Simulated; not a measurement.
# Li7Si4O12, PBE: a self-consistent calculation at fixed positions

Program: an electronic-structure code (development build), plane waves with its own PAW datasets. The cell is a crystal's, with a point defect. It was generated, and needn't be a real material.

## Input

Lengths are in Å, energies in eV and positions fractional. Keys for the starting density, mixing and convergence are left out.

```yaml
crystal:
  lattice:
    - [-0.009052, 5.550746, -0.003206]
    - [4.826256, -2.78324, 0.001111]
    - [0.000974, 0.005516, -9.543281]
  atoms:
    - { symbol: Li, position: [0.5459, 0.359243, 0.988078] }
    - { symbol: Li, position: [0.551907, 0.685773, 0.251086] }
    - { symbol: Li, position: [0.479553, 0.630955, 0.723452] }
    - { symbol: Li, position: [0.212912, 0.688492, 0.000523] }
    - { symbol: Li, position: [0.145923, 0.6334, 0.504774] }
    - { symbol: Li, position: [0.806011, 0.334282, 0.241776] }
    - { symbol: Li, position: [0.846635, 0.362824, 0.748661] }
    - { symbol: Si, position: [0.163453, 0.004127, 0.228918] }
    - { symbol: Si, position: [0.159409, 0.018466, 0.747562] }
    - { symbol: Si, position: [0.80615, 0.947712, 0.011103] }
    - { symbol: Si, position: [0.838084, 0.008304, 0.502591] }
    - { symbol: O, position: [0.438743, 0.303004, 0.288332] }
    - { symbol: O, position: [0.450937, 0.287797, 0.787834] }
    - { symbol: O, position: [0.540747, 0.699782, 0.052381] }
    - { symbol: O, position: [0.561013, 0.739403, 0.532074] }
    - { symbol: O, position: [0.149988, 0.705478, 0.271825] }
    - { symbol: O, position: [0.182407, 0.729401, 0.802012] }
    - { symbol: O, position: [0.850988, 0.314055, 0.022772] }
    - { symbol: O, position: [0.834967, 0.270423, 0.55672] }
    - { symbol: O, position: [0.050921, 0.973112, 0.082019] }
    - { symbol: O, position: [0.081454, 0.988357, 0.591222] }
    - { symbol: O, position: [0.911875, 0.023545, 0.316379] }
    - { symbol: O, position: [0.891763, 0.992973, 0.815677] }
kpoints:
  mp_grid: { grid: [4, 4, 2], shift: [0.0, 0.5, 0.0] }
magnetization:
  spin_polarized: false
scf:
  occupations: { method: fermi_dirac }
  lower_state_search: "off"
hamiltonian:
  pseudopotentials: { kind: paw }
  xc: pbe
basis:
  ecutwfc: 420
```

## Result

- Free energy: -10805.8232 eV per cell, -469.8184 eV per atom (its zero depends on the PAW datasets)
- Energy extrapolated to zero smearing: -10805.6928 eV per cell
- Valence electrons: 109
- k-points at the start of the run: 16
- Spin: not polarised

Electrons near each atom are the smooth valence density's integral over a sphere (radii in Å: Li 1.40, Si 1.40, O 0.95). The spheres may overlap, only waves up to 11 Å⁻¹ are summed, and the values aren't ionic charges.

| Atom | Electrons |
|---|---|
| Li 1 | 3.46 |
| Li 2 | 3.46 |
| Li 3 | 3.33 |
| Li 4 | 3.52 |
| Li 5 | 2.95 |
| Li 6 | 3.14 |
| Li 7 | 3.30 |
| Si 8 | 7.21 |
| Si 9 | 7.67 |
| Si 10 | 7.23 |
| Si 11 | 7.31 |
| O 12 | 5.70 |
| O 13 | 5.83 |
| O 14 | 5.96 |
| O 15 | 5.83 |
| O 16 | 5.73 |
| O 17 | 5.71 |
| O 18 | 5.62 |
| O 19 | 5.83 |
| O 20 | 6.21 |
| O 21 | 6.04 |
| O 22 | 5.88 |
| O 23 | 5.90 |

Long-wave Fourier components of the smooth valence density, as its integral over the cell times exp(-iG·r), in electrons:

| h k l | d, Å | Re | Im |
|---|---|---|---|
| 0 0 1 | 9.543 | 4.00 | 0.67 |
| 0 1 0 | 4.822 | 10.8 | 3.45 |
| 1 -1 0 | 4.817 | 8.38 | 3.29 |
| 1 0 0 | 4.804 | 11.0 | 2.63 |
| 0 0 2 | 4.772 | -5.13 | -4.13 |
| 0 1 1 | 4.304 | -1.18 | 1.69 |
| 0 1 -1 | 4.303 | -4.75 | -0.49 |
| 1 -1 1 | 4.302 | 0.63 | -5.75 |
| 1 -1 -1 | 4.299 | -0.52 | -2.06 |
| 1 0 1 | 4.293 | -1.12 | -0.34 |
| 1 0 -1 | 4.289 | -1.89 | -0.37 |
| 0 1 2 | 3.392 | 1.75 | 1.74 |
| 1 -1 2 | 3.392 | -1.24 | 11.9 |
| 0 1 -2 | 3.391 | -3.16 | 4.82 |

This state isn't known to be the ground state.
